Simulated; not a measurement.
# Cs2SbAgCl6, PBE0: a self-consistent calculation at fixed positions

Program: an electronic-structure code (development build), plane waves with its own PAW datasets. The cell is strained, with displaced atoms. It was generated, and needn't be a real material.

## Input

Lengths are in Å, energies in eV and positions fractional. Keys for the starting density, mixing and convergence are left out.

```yaml
crystal:
  lattice:
    - [-0.1811, 5.196032, 5.079449]
    - [5.211945, -0.193073, 5.091423]
    - [5.145467, 5.141528, -0.126596]
  atoms:
    - { symbol: Cs, position: [0.25657, 0.249464, 0.255147] }
    - { symbol: Cs, position: [0.746968, 0.746759, 0.754446] }
    - { symbol: Sb, position: [0.985397, 0.997905, 0.009915] }
    - { symbol: Ag, position: [0.503029, 0.487061, 0.497238] }
    - { symbol: Cl, position: [0.760225, 0.25646, 0.240186] }
    - { symbol: Cl, position: [0.24236, 0.763138, 0.244446] }
    - { symbol: Cl, position: [0.227449, 0.746679, 0.763265] }
    - { symbol: Cl, position: [0.761314, 0.25009, 0.752108] }
    - { symbol: Cl, position: [0.236594, 0.253861, 0.751169] }
    - { symbol: Cl, position: [0.737206, 0.758133, 0.255333] }
kpoints:
  mp_grid: { grid: [2, 2, 2], shift: [0, 0, 0] }
magnetization:
  spin_polarized: false
scf:
  occupations: { method: fermi_dirac }
hamiltonian:
  pseudopotentials: { kind: paw }
  xc: pbe0
basis:
  ecutwfc: 420
```

## Result

The hybrid ran on the mesh above. Its free energy and density were then corrected to a 3×3×3 mesh, by adding the change that a PBE run showed between the two meshes.

- Free energy: -31925.7410 eV per cell, -3192.5741 eV per atom (its zero depends on the PAW datasets)
- Valence electrons: 94
- k-points at the start of the run: 8
- Spin: not polarised

Electrons near each atom are the smooth valence density's integral over a sphere (radii in Å: Cs 1.40, Sb 1.40, Ag 1.40, Cl 1.28). The spheres may overlap, only waves up to 11 Å⁻¹ are summed, and the values aren't ionic charges.

| Atom | Electrons |
|---|---|
| Cs 1 | 6.68 |
| Cs 2 | 6.68 |
| Sb 3 | 12.89 |
| Ag 4 | 17.97 |
| Cl 5 | 6.27 |
| Cl 6 | 6.26 |
| Cl 7 | 6.24 |
| Cl 8 | 6.27 |
| Cl 9 | 6.27 |
| Cl 10 | 6.28 |

Long-wave Fourier components of the smooth valence density, as its integral over the cell times exp(-iG·r), in electrons:

| h k l | d, Å | Re | Im |
|---|---|---|---|
| 0 1 0 | 6.136 | -4.11 | -1.24 |
| 1 0 0 | 6.117 | -2.80 | 1.45 |
| 0 0 1 | 6.038 | -3.39 | -1.03 |
| 1 1 1 | 5.843 | -3.67 | -0.87 |
| 0 1 1 | 5.264 | 27.6 | 0.47 |
| 1 0 1 | 5.260 | 27.7 | 1.85 |
| 1 1 0 | 5.146 | 27.4 | 1.47 |
| 1 -1 0 | 3.812 | 24.2 | -0.49 |
| 0 1 -1 | 3.730 | 23.9 | 2.70 |
| 1 0 -1 | 3.723 | 24.0 | -0.39 |
| 1 2 1 | 3.638 | 23.4 | 2.01 |
| 1 1 2 | 3.635 | 23.5 | 0.94 |
| 2 1 1 | 3.629 | 23.4 | 1.89 |
| 1 -1 1 | 3.225 | -5.18 | 1.22 |

This state isn't known to be the ground state.
